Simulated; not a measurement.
# Li2Cu4O8, a composed functional: a self-consistent calculation at fixed positions

Program: an electronic-structure code (development build), plane waves with its own PAW datasets. The cell is a known structure type with other elements put in, then strained and with its atoms displaced. It was generated, and needn't be a real material.

## Input

Lengths are in Å, energies in eV and positions fractional. Keys for the starting density, mixing and convergence are left out.

```yaml
crystal:
  lattice:
    - [0.074195, 4.189521, 4.108053]
    - [4.157667, 0.033668, 4.14858]
    - [4.157714, 4.230095, 0.033621]
  atoms:
    - { symbol: Li, position: [0.142846, 0.110585, 0.11668] }
    - { symbol: Li, position: [0.847772, 0.908487, 0.863475] }
    - { symbol: Cu, position: [0.478531, 0.496836, 0.519931] }
    - { symbol: Cu, position: [0.009307, 0.483772, 0.49708] }
    - { symbol: Cu, position: [0.496456, 0.499201, 0.985444] }
    - { symbol: Cu, position: [0.486944, 0.01134, 0.495444] }
    - { symbol: O, position: [0.270062, 0.243332, 0.25499] }
    - { symbol: O, position: [0.300503, 0.745714, 0.736833] }
    - { symbol: O, position: [0.279986, 0.262663, 0.70648] }
    - { symbol: O, position: [0.751229, 0.300851, 0.720619] }
    - { symbol: O, position: [0.73682, 0.265195, 0.257844] }
    - { symbol: O, position: [0.74481, 0.753965, 0.720887] }
    - { symbol: O, position: [0.252516, 0.723647, 0.273678] }
    - { symbol: O, position: [0.70569, 0.735452, 0.298658] }
kpoints:
  mp_grid: { grid: [4, 4, 4], shift: [0.5, 0.5, 0.0] }
magnetization:
  spin_polarized: false
scf:
  occupations: { method: fermi_dirac }
  lower_state_search: "off"
hamiltonian:
  pseudopotentials: { kind: paw }
  xc: { exchange: { rpbe: 0.48, slater: 0.52 }, correlation: pbe }
basis:
  ecutwfc: 420
```

## Result

- Free energy: -31155.3434 eV per cell, -2225.3817 eV per atom (its zero depends on the PAW datasets)
- Energy extrapolated to zero smearing: -31155.0880 eV per cell
- Valence electrons: 130
- k-points at the start of the run: 32
- Spin: not polarised

Electrons near each atom are the smooth valence density's integral over a sphere (radii in Å: Li 1.40, Cu 1.40, O 0.95). The spheres may overlap, only waves up to 11 Å⁻¹ are summed, and the values aren't ionic charges.

| Atom | Electrons |
|---|---|
| Li 1 | 3.82 |
| Li 2 | 3.39 |
| Cu 3 | 19.71 |
| Cu 4 | 19.37 |
| Cu 5 | 19.23 |
| Cu 6 | 19.56 |
| O 7 | 5.55 |
| O 8 | 5.59 |
| O 9 | 5.62 |
| O 10 | 5.61 |
| O 11 | 5.46 |
| O 12 | 5.48 |
| O 13 | 5.51 |
| O 14 | 5.51 |

Long-wave Fourier components of the smooth valence density, as its integral over the cell times exp(-iG·r), in electrons:

| h k l | d, Å | Re | Im |
|---|---|---|---|
| 1 1 1 | 4.836 | 32.8 | 2.91 |
| 0 1 0 | 4.785 | -33.4 | -3.32 |
| 0 0 1 | 4.783 | -36.7 | 2.90 |
| 1 0 0 | 4.722 | -35.7 | -4.66 |
| 1 0 1 | 4.192 | -0.56 | -0.41 |
| 0 1 1 | 4.120 | 0.34 | -2.02 |
| 1 1 0 | 4.111 | -0.12 | -0.50 |
| 1 1 2 | 2.965 | -4.61 | 1.77 |
| 0 1 -1 | 2.938 | 4.79 | 5.03 |
| 1 2 1 | 2.937 | -3.87 | -3.45 |
| 2 1 1 | 2.933 | -4.13 | -3.70 |
| 1 -1 0 | 2.913 | 4.27 | 2.29 |
| 1 0 -1 | 2.884 | 4.57 | 5.68 |
| 2 1 2 | 2.535 | -28.3 | -2.75 |

This state isn't known to be the ground state.
